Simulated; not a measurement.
# RbLuO2, HSE06: a self-consistent calculation at fixed positions

Program: an electronic-structure code (development build), plane waves with its own PAW datasets. The cell is strained, with displaced atoms. It was generated, and needn't be a real material.

## Input

Lengths are in Å, energies in eV and positions fractional. Keys for the starting density, mixing and convergence are left out.

```yaml
crystal:
  lattice:
    - [3.4109, 0.025462, 0.043074]
    - [-1.6834, 2.967446, -0.035388]
    - [0.066169, -2.016809, 6.417233]
  atoms:
    - { symbol: Rb, position: [0.924233, 0.963378, 0.010228] }
    - { symbol: Lu, position: [0.527621, 0.98656, 0.514273] }
    - { symbol: O, position: [0.276959, 0.5267, 0.657104] }
    - { symbol: O, position: [0.808259, 0.613291, 0.347573] }
kpoints:
  mp_grid: { grid: [4, 4, 2], shift: [0, 0, 0] }
magnetization:
  spin_polarized: false
scf:
  occupations: { method: fermi_dirac, width: 0.083 }
hamiltonian:
  pseudopotentials: { kind: paw }
  xc: hse06
basis:
  ecutwfc: 420
```

## Result

The hybrid ran on the mesh above. Its free energy and density were then corrected to a 6×6×3 mesh, by adding the change that a PBE run showed between the two meshes.

- Free energy: -19141.3900 eV per cell, -4785.3475 eV per atom (its zero depends on the PAW datasets)
- Valence electrons: 46
- k-points at the start of the run: 20
- Spin: not polarised

Electrons near each atom are the smooth valence density's integral over a sphere (radii in Å: Rb 1.40, Lu 1.40, O 0.95). The spheres may overlap, only waves up to 11 Å⁻¹ are summed, and the values aren't ionic charges.

| Atom | Electrons |
|---|---|
| Rb 1 | 7.53 |
| Lu 2 | 23.49 |
| O 3 | 5.82 |
| O 4 | 5.76 |

Long-wave Fourier components of the smooth valence density, as its integral over the cell times exp(-iG·r), in electrons:

| h k l | d, Å | Re | Im |
|---|---|---|---|
| 0 0 1 | 6.406 | -21.8 | 1.61 |
| 0 0 2 | 3.203 | 18.5 | -3.65 |
| 1 0 0 | 2.952 | -12.3 | 4.60 |
| 0 1 -1 | 2.949 | -10.2 | -2.96 |
| 1 -1 0 | 2.895 | -10.9 | 5.53 |
| 0 1 0 | 2.838 | 12.6 | 5.95 |
| 1 -1 1 | 2.833 | 11.4 | -6.25 |
| 1 0 -1 | 2.832 | 12.3 | 2.54 |
| 1 0 1 | 2.552 | 24.1 | -4.52 |
| 0 1 -2 | 2.543 | 22.6 | 3.16 |
| 1 -1 -1 | 2.479 | 23.6 | -0.51 |
| 1 -1 2 | 2.366 | -4.23 | 7.47 |
| 0 1 1 | 2.344 | -6.83 | -1.93 |
| 1 0 -2 | 2.335 | -5.89 | -0.08 |

This state isn't known to be the ground state.
